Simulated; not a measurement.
# Rh3Sc, r2SCAN with spin-orbit coupling: a self-consistent calculation at fixed positions

Program: an electronic-structure code (development build), plane waves with its own PAW datasets. The cell is strained, with displaced atoms. It was generated, and needn't be a real material.

## Input

Lengths are in Å, energies in eV and positions fractional. Keys for the starting density, mixing and convergence are left out.

```yaml
crystal:
  lattice:
    - [3.957834, 0.015871, 0.015741]
    - [0.015871, 3.91029, -0.004096]
    - [0.015741, -0.004096, 3.914236]
  atoms:
    - { symbol: Rh, position: [0.994542, 0.492777, 0.482474], spin: 1, spin_axis: [0.00402, -0.00105, 0.99999] }
    - { symbol: Rh, position: [0.505813, 0.991463, 0.507502], spin: 1, spin_axis: [0.00402, -0.00105, 0.99999] }
    - { symbol: Rh, position: [0.496968, 0.498504, 0.974451], spin: 1, spin_axis: [0.00402, -0.00105, 0.99999] }
    - { symbol: Sc, position: [0.00016, 0.00598, 0.01967] }
kpoints:
  mp_grid: { grid: [5, 5, 5], shift: [0.0, 0.5, 0.5] }
magnetization:
  noncollinear: true
  spin_orbit: true
scf:
  occupations: { method: fermi_dirac, width: 0.0879 }
hamiltonian:
  pseudopotentials: { kind: paw_fr }
  xc: r2scan
basis:
  ecutwfc: 500
```

## Result

- Free energy: -21367.6741 eV per cell, -5341.9185 eV per atom (its zero depends on the PAW datasets)
- Energy extrapolated to zero smearing: -21367.6315 eV per cell
- Valence electrons: 62
- k-points at the start of the run: 125
- Spin: spinor wavefunctions, with every site's spin moment under 0.01 μB

Electrons near each atom are the smooth valence density's integral over a sphere (radii in Å: Rh 1.40, Sc 1.40). The spheres may overlap, only waves up to 11 Å⁻¹ are summed, and the values aren't ionic charges.

| Atom | Electrons |
|---|---|
| Rh 1 | 16.37 |
| Rh 2 | 16.37 |
| Rh 3 | 16.37 |
| Sc 4 | 9.83 |

Long-wave Fourier components of the smooth valence density, as the integral over the cell of the density times exp(-iG·r), in electrons:

| h k l | d, Å | Re | Im |
|---|---|---|---|
| 1 0 0 | 3.958 | -5.16 | 0.66 |
| 0 0 1 | 3.914 | -5.28 | 0.27 |
| 0 1 0 | 3.910 | -5.16 | -0.31 |
| 1 0 1 | 2.794 | -3.96 | -4.85 |
| 1 1 0 | 2.793 | -4.12 | -0.92 |
| 1 0 -1 | 2.772 | -4.03 | 3.01 |
| 1 -1 0 | 2.770 | -4.08 | 1.33 |
| 0 1 -1 | 2.769 | -3.99 | 0.36 |
| 0 1 1 | 2.763 | -4.15 | -1.16 |
| 1 1 1 | 2.278 | 28.4 | 2.00 |
| 1 1 -1 | 2.269 | 28.5 | -0.38 |
| 1 -1 1 | 2.269 | 28.4 | 0.63 |
| 1 -1 -1 | 2.254 | 28.1 | -1.73 |
| 2 0 0 | 1.979 | 23.6 | 0.22 |

This state isn't known to be the ground state.
